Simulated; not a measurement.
# Sb2CdCuBr2S4, a composed functional: a self-consistent calculation at fixed positions

Program: an electronic-structure code (development build), plane waves with its own PAW datasets. The cell is a crystal's, with a point defect. It was generated, and needn't be a real material.

## Input

Lengths are in Å, energies in eV and positions fractional. Keys for the starting density, mixing and convergence are left out.

```yaml
crystal:
  lattice:
    - [0.114468, 3.928767, 0.051976]
    - [6.489379, -1.77601, -0.027886]
    - [0.192229, -0.122266, -9.565904]
  atoms:
    - { symbol: Sb, position: [0.212753, 0.589293, 0.316051] }
    - { symbol: Sb, position: [0.726008, 0.459057, 0.704335] }
    - { symbol: Cd, position: [0.048293, 0.99501, 0.984883] }
    - { symbol: Cu, position: [0.940759, 0.979637, 0.513641] }
    - { symbol: Br, position: [0.345835, 0.7095, 0.910705] }
    - { symbol: Br, position: [0.664379, 0.296457, 0.069081] }
    - { symbol: S, position: [0.340286, 0.722987, 0.549258] }
    - { symbol: S, position: [0.653478, 0.271849, 0.463034] }
    - { symbol: S, position: [0.940205, 0.844881, 0.268234] }
    - { symbol: S, position: [0.113768, 0.166176, 0.739476] }
kpoints:
  mp_grid: { grid: [5, 3, 2], shift: [0.0, 0.0, 0.0] }
magnetization:
  spin_polarized: false
scf:
  occupations: { method: gaussian, width: 0.0113 }
  lower_state_search: "off"
hamiltonian:
  pseudopotentials: { kind: paw }
  xc:
    exchange: { pbe: { weight: 1.0, kappa: 1.149, mu: 0.2135 } }
    correlation: pbesol
total_charge: 2
basis:
  ecutwfc: 420
```

## Result

- Free energy: -37100.0879 eV per cell, -3710.0088 eV per atom (its zero depends on the PAW datasets)
- Energy extrapolated to zero smearing: -37100.0878 eV per cell
- Valence electrons: 105
- k-points at the start of the run: 16
- Spin: not polarised

Electrons near each atom are the smooth valence density's integral over a sphere (radii in Å: Sb 1.40, Cd 1.40, Cu 1.40, Br 1.40, S 1.32). The spheres may overlap, only waves up to 11 Å⁻¹ are summed, and the values aren't ionic charges.

| Atom | Electrons |
|---|---|
| Sb 1 | 12.96 |
| Sb 2 | 12.68 |
| Cd 3 | 18.50 |
| Cu 4 | 18.07 |
| Br 5 | 5.96 |
| Br 6 | 5.88 |
| S 7 | 5.19 |
| S 8 | 5.00 |
| S 9 | 5.25 |
| S 10 | 5.08 |

Long-wave Fourier components of the smooth valence density, as its integral over the cell times exp(-iG·r), in electrons:

| h k l | d, Å | Re | Im |
|---|---|---|---|
| 0 0 1 | 9.563 | -9.24 | 5.11 |
| 0 1 0 | 6.537 | 12.8 | 6.21 |
| 0 1 1 | 5.452 | 15.2 | -2.88 |
| 0 1 -1 | 5.343 | -3.01 | -4.57 |
| 0 0 2 | 4.782 | 19.6 | 3.09 |
| 0 1 2 | 3.900 | 29.8 | -0.44 |
| 0 1 -2 | 3.820 | 48.2 | 0.55 |
| 1 0 0 | 3.819 | 27.8 | 0.30 |
| 1 -1 0 | 3.698 | 16.9 | -4.90 |
| 1 0 -1 | 3.571 | 9.23 | -6.62 |
| 1 0 1 | 3.523 | -11.8 | -10.4 |
| 1 -1 -1 | 3.486 | -7.26 | -16.3 |
| 1 -1 1 | 3.414 | 10.9 | -0.56 |
| 0 2 0 | 3.268 | 27.0 | 1.06 |

This state isn't known to be the ground state.
